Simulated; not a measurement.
# Zr2Pd, PBE: a self-consistent calculation at fixed positions

Program: an electronic-structure code (development build), plane waves with its own PAW datasets. The cell is a slab in vacuum. It was generated, and needn't be a real material.

## Input

Lengths are in Å, energies in eV and positions fractional. Keys for the starting density, mixing and convergence are left out.

```yaml
crystal:
  lattice:
    - [4.725387, 0.0, 0.0]
    - [0.026819, -5.922637, 0.0]
    - [0.0, 0.0, 9.55501]
  atoms:
    - { symbol: Zr, position: [0.070423, 0.393367, 0.114846] }
    - { symbol: Zr, position: [0.58134, 0.715159, 0.037527] }
    - { symbol: Pd, position: [0.569435, 0.137033, 0.190456] }
kpoints:
  mp_grid: { grid: [4, 3, 1], shift: [0.5, 0.0, 0.0] }
magnetization:
  spin_polarized: false
scf:
  occupations: { method: fermi_dirac, width: 0.0271 }
  lower_state_search: "off"
hamiltonian:
  pseudopotentials: { kind: paw }
  xc: pbe
basis:
  ecutwfc: 420
```

## Result

- Free energy: -15333.9447 eV per cell, -5111.3149 eV per atom (its zero depends on the PAW datasets)
- Energy extrapolated to zero smearing: -15333.9277 eV per cell
- Valence electrons: 42
- k-points at the start of the run: 6
- Spin: not polarised

Electrons near each atom are the smooth valence density's integral over a sphere (radii in Å: Zr 1.40, Pd 1.40). The spheres may overlap, only waves up to 11 Å⁻¹ are summed, and the values aren't ionic charges.

| Atom | Electrons |
|---|---|
| Zr 1 | 9.80 |
| Zr 2 | 9.79 |
| Pd 3 | 17.07 |

Long-wave Fourier components of the smooth valence density, as the integral over the cell of the density times exp(-iG·r), in electrons:

| h k l | d, Å | Re | Im |
|---|---|---|---|
| 0 0 1 | 9.555 | 25.2 | -26.0 |
| 0 1 0 | 5.923 | 0.75 | -8.64 |
| 0 1 1 | 5.034 | -15.9 | -4.16 |
| 0 1 -1 | 5.034 | 8.72 | 4.32 |
| 0 0 2 | 4.777 | -2.06 | -23.1 |
| 1 0 0 | 4.725 | -13.3 | 6.86 |
| 1 0 1 | 4.236 | -1.67 | 12.6 |
| 1 0 -1 | 4.236 | -10.5 | -5.69 |
| 0 1 2 | 3.719 | -16.9 | 13.7 |
| 0 1 -2 | 3.719 | -0.47 | 12.8 |
| 1 1 0 | 3.702 | -12.4 | 4.65 |
| 1 -1 0 | 3.686 | -10.6 | 5.83 |
| 1 1 1 | 3.452 | 0.81 | 5.24 |
| 1 1 -1 | 3.452 | -16.9 | -10.5 |

This state isn't known to be the ground state.
